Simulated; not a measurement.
# H2O2ZnC2, r2SCAN: a self-consistent calculation at fixed positions

Program: an electronic-structure code (development build), plane waves with its own PAW datasets. The cell is a known structure type with other elements put in, at an estimated volume. It was generated, and needn't be a real material.

## Input

Lengths are in Å, energies in eV and positions fractional. Keys for the starting density, mixing and convergence are left out.

```yaml
crystal:
  lattice:
    - [2.717589, 0.0, 0.0]
    - [-1.358795, 2.353506, 0.0]
    - [0.0, 0.0, 28.886577]
  atoms:
    - { symbol: H, position: [0.66667, 0.33333, 0.38533] }
    - { symbol: O, position: [0.66667, 0.33333, 0.41826] }
    - { symbol: Zn, position: [0.0, 0.0, 0.45852] }
    - { symbol: O, position: [0.33333, 0.66667, 0.49822] }
    - { symbol: H, position: [0.33333, 0.66667, 0.53125] }
    - { symbol: C, position: [0.33333, 0.66667, 0.61751] }
    - { symbol: C, position: [0.66667, 0.33333, 0.6175] }
kpoints:
  mp_grid: { grid: [8, 8, 1], shift: [0.0, 0.0, 0.0] }
magnetization:
  spin_polarized: false
scf:
  occupations: { method: fermi_dirac, width: 0.0334 }
  lower_state_search: "off"
hamiltonian:
  pseudopotentials: { kind: paw }
  xc: r2scan
basis:
  ecutwfc: 500
```

## Result

- Free energy: -4996.2348 eV per cell, -713.7478 eV per atom (its zero depends on the PAW datasets)
- Energy extrapolated to zero smearing: -4996.2313 eV per cell
- Valence electrons: 34
- k-points at the start of the run: 10
- Spin: not polarised

Electrons near each atom are the smooth valence density's integral over a sphere (radii in Å: H 0.66, O 0.95, Zn 1.40, C 1.06). The spheres may overlap, only waves up to 11 Å⁻¹ are summed, and the values aren't ionic charges.

| Atom | Electrons |
|---|---|
| H 1 | 1.09 |
| O 2 | 6.01 |
| Zn 3 | 12.69 |
| O 4 | 6.02 |
| H 5 | 1.08 |
| C 6 | 4.10 |
| C 7 | 4.09 |

Long-wave Fourier components of the smooth valence density, as its integral over the cell times exp(-iG·r), in electrons:

| h k l | d, Å | Re | Im |
|---|---|---|---|
| 0 0 1 | 28.887 | -30.3 | -1.18 |
| 0 0 2 | 14.443 | 21.0 | 3.92 |
| 0 0 3 | 9.629 | -9.97 | -8.44 |
| 0 0 4 | 7.222 | 1.42 | 13.3 |
| 0 0 5 | 5.777 | 2.35 | -16.2 |
| 0 0 6 | 4.814 | -1.71 | 15.5 |
| 0 0 7 | 4.127 | -0.99 | -11.3 |
| 0 0 8 | 3.611 | 3.15 | 5.20 |
| 0 0 9 | 3.210 | -3.25 | 0.26 |
| 0 0 10 | 2.889 | 1.40 | -3.27 |
| 0 0 11 | 2.626 | 1.16 | 3.40 |
| 0 0 12 | 2.407 | -3.05 | -1.60 |
| 0 1 0 | 2.353 | 1.57 | 0.00 |
| 1 0 0 | 2.353 | 1.57 | 0.00 |

This state isn't known to be the ground state.
